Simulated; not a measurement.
# N2F6H6Ga2, PBE: a self-consistent calculation at fixed positions

Program: an electronic-structure code (development build), plane waves with its own PAW datasets. The cell comes from a database entry, at a slightly scaled volume.

## Input

Lengths are in Å, energies in eV and positions fractional. Keys for the starting density, mixing and convergence are left out.

```yaml
crystal:
  lattice:
    - [-5.505049, 0.0, 0.0]
    - [0.0, -5.505049, 0.0]
    - [0.0, 2.752524, 4.986487]
  atoms:
    - { symbol: "N", position: [0.769, 0.34, 0.18] }
    - { symbol: "N", position: [0.231, 0.84, 0.18] }
    - { symbol: F, position: [0.7237, 0.958, 0.416] }
    - { symbol: F, position: [0.2763, 0.458, 0.416] }
    - { symbol: F, position: [0.5, 0.4076, 0.8152] }
    - { symbol: F, position: [0.5, 0.9076, 0.8152] }
    - { symbol: H, position: [0.717293, 0.545503, 0.270156] }
    - { symbol: H, position: [0.282707, 0.724653, 0.270156] }
    - { symbol: H, position: [0.282707, 0.045503, 0.270156] }
    - { symbol: H, position: [0.717293, 0.224653, 0.270156] }
    - { symbol: Ga, position: [0.7495, 0.1532, 0.8064] }
    - { symbol: Ga, position: [0.2505, 0.6532, 0.8064] }
    - { symbol: H, position: [0.935, 0.367, 0.234] }
    - { symbol: H, position: [0.065, 0.867, 0.234] }
    - { symbol: F, position: [0.0, 0.3878, 0.7756] }
    - { symbol: F, position: [0.0, 0.8878, 0.7756] }
kpoints:
  mp_grid: { grid: [3, 4, 4], shift: [0.0, 0.0, 0.0] }
magnetization:
  spin_polarized: false
scf:
  occupations: { method: fermi_dirac }
  lower_state_search: "off"
hamiltonian:
  pseudopotentials: { kind: paw }
  xc: pbe
basis:
  ecutwfc: 420
```

## Result

- Free energy: -13286.7144 eV per cell, -830.4196 eV per atom (its zero depends on the PAW datasets)
- Energy extrapolated to zero smearing: -13286.7144 eV per cell
- Valence electrons: 84
- k-points at the start of the run: 14
- Spin: not polarised

Electrons near each atom are the smooth valence density's integral over a sphere (radii in Å: N 1.02, F 0.96, H 0.66, Ga 1.40). The spheres may overlap, only waves up to 11 Å⁻¹ are summed, and the values aren't ionic charges.

| Atom | Electrons |
|---|---|
| N 1 | 5.64 |
| N 2 | 5.64 |
| F 3 | 6.69 |
| F 4 | 6.69 |
| F 5 | 6.76 |
| F 6 | 6.76 |
| H 7 | 0.91 |
| H 8 | 0.91 |
| H 9 | 0.91 |
| H 10 | 0.91 |
| Ga 11 | 12.97 |
| Ga 12 | 12.97 |
| H 13 | 1.10 |
| H 14 | 1.10 |
| F 15 | 6.75 |
| F 16 | 6.75 |

Long-wave Fourier components of the smooth valence density, as its integral over the cell times exp(-iG·r), in electrons:

| h k l | d, Å | Re | Im |
|---|---|---|---|
| 1 0 0 | 5.505 | -0.41 | 0.00 |
| 0 0 1 | 4.987 | 7.10 | 26.1 |
| 1 0 1 | 3.696 | -0.58 | 0.28 |
| 1 0 -1 | 3.696 | -0.58 | -0.28 |
| 1 1 -1 | 3.626 | 20.7 | -17.0 |
| 1 -1 1 | 3.626 | -20.7 | -17.0 |
| 1 1 0 | 3.626 | 20.7 | 17.0 |
| 1 -1 0 | 3.626 | -20.7 | 17.0 |
| 2 0 0 | 2.752 | -13.6 | 0.00 |
| 0 2 -1 | 2.752 | -13.6 | 0.00 |
| 1 1 1 | 2.528 | 1.20 | 2.09 |
| 1 1 -2 | 2.528 | 1.20 | -2.09 |
| 1 -1 2 | 2.528 | -1.20 | -2.09 |
| 1 -1 -1 | 2.528 | -1.20 | 2.09 |

This state isn't known to be the ground state.
